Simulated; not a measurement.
# Fe2Nb4S8, r2SCAN: a self-consistent calculation at fixed positions

Program: an electronic-structure code (development build), plane waves with its own PAW datasets. The cell is a known structure type with other elements put in, at an estimated volume. It was generated, and needn't be a real material.

## Input

Lengths are in Å, energies in eV and positions fractional. Keys for the starting density, mixing and convergence are left out.

```yaml
crystal:
  lattice:
    - [0.0, 5.22374148, 5.22374148]
    - [5.22374148, 0.0, 5.22374148]
    - [5.22374148, 5.22374148, 0.0]
  atoms:
    - { symbol: Fe, position: [0.0, 0.0, 0.0] }
    - { symbol: Fe, position: [0.25, 0.25, 0.25] }
    - { symbol: Nb, position: [0.625, 0.625, 0.625] }
    - { symbol: Nb, position: [0.125, 0.625, 0.625] }
    - { symbol: Nb, position: [0.625, 0.625, 0.125] }
    - { symbol: Nb, position: [0.625, 0.125, 0.625] }
    - { symbol: S, position: [0.377, 0.377, 0.377] }
    - { symbol: S, position: [0.381, 0.873, 0.873] }
    - { symbol: S, position: [0.377, 0.377, 0.869] }
    - { symbol: S, position: [0.873, 0.381, 0.873] }
    - { symbol: S, position: [0.869, 0.377, 0.377] }
    - { symbol: S, position: [0.873, 0.873, 0.873] }
    - { symbol: S, position: [0.377, 0.869, 0.377] }
    - { symbol: S, position: [0.873, 0.873, 0.381] }
kpoints:
  mp_grid: { grid: [3, 3, 3], shift: [0.0, 0.0, 0.0] }
magnetization:
  spin_polarized: false
scf:
  occupations: { method: fermi_dirac }
  lower_state_search: "off"
hamiltonian:
  pseudopotentials: { kind: paw }
  xc: r2scan
basis:
  ecutwfc: 500
```

## Result

- Free energy: -34482.0926 eV per cell, -2463.0066 eV per atom (its zero depends on the PAW datasets)
- Energy extrapolated to zero smearing: -34481.8036 eV per cell
- Valence electrons: 132
- k-points at the start of the run: 4
- Spin: not polarised

Electrons near each atom are the smooth valence density's integral over a sphere (radii in Å: Fe 1.40, Nb 1.40, S 1.32). The spheres may overlap, only waves up to 11 Å⁻¹ are summed, and the values aren't ionic charges.

| Atom | Electrons |
|---|---|
| Fe 1 | 15.67 |
| Fe 2 | 15.67 |
| Nb 3 | 11.12 |
| Nb 4 | 11.12 |
| Nb 5 | 11.12 |
| Nb 6 | 11.12 |
| S 7 | 5.46 |
| S 8 | 5.46 |
| S 9 | 5.46 |
| S 10 | 5.46 |
| S 11 | 5.46 |
| S 12 | 5.46 |
| S 13 | 5.46 |
| S 14 | 5.46 |

Long-wave Fourier components of the smooth valence density, as its integral over the cell times exp(-iG·r), in electrons:

| h k l | d, Å | Re | Im |
|---|---|---|---|
| 0 0 1 | 6.032 | -1.15 | 1.15 |
| 0 1 0 | 6.032 | -1.15 | 1.15 |
| 1 0 0 | 6.032 | -1.15 | 1.15 |
| 1 1 1 | 6.032 | -1.15 | -1.15 |
| 0 1 -1 | 3.694 | 25.2 | 0.00 |
| 1 0 -1 | 3.694 | 25.2 | 0.00 |
| 1 1 2 | 3.694 | 25.2 | 0.00 |
| 1 2 1 | 3.694 | 25.2 | 0.00 |
| 1 -1 0 | 3.694 | 25.2 | 0.00 |
| 2 1 1 | 3.694 | 25.2 | 0.00 |
| 0 1 2 | 3.150 | 21.6 | 21.6 |
| 0 2 1 | 3.150 | 21.6 | 21.6 |
| 1 0 2 | 3.150 | 21.6 | 21.6 |
| 1 1 -1 | 3.150 | 21.6 | -21.6 |

This state isn't known to be the ground state.
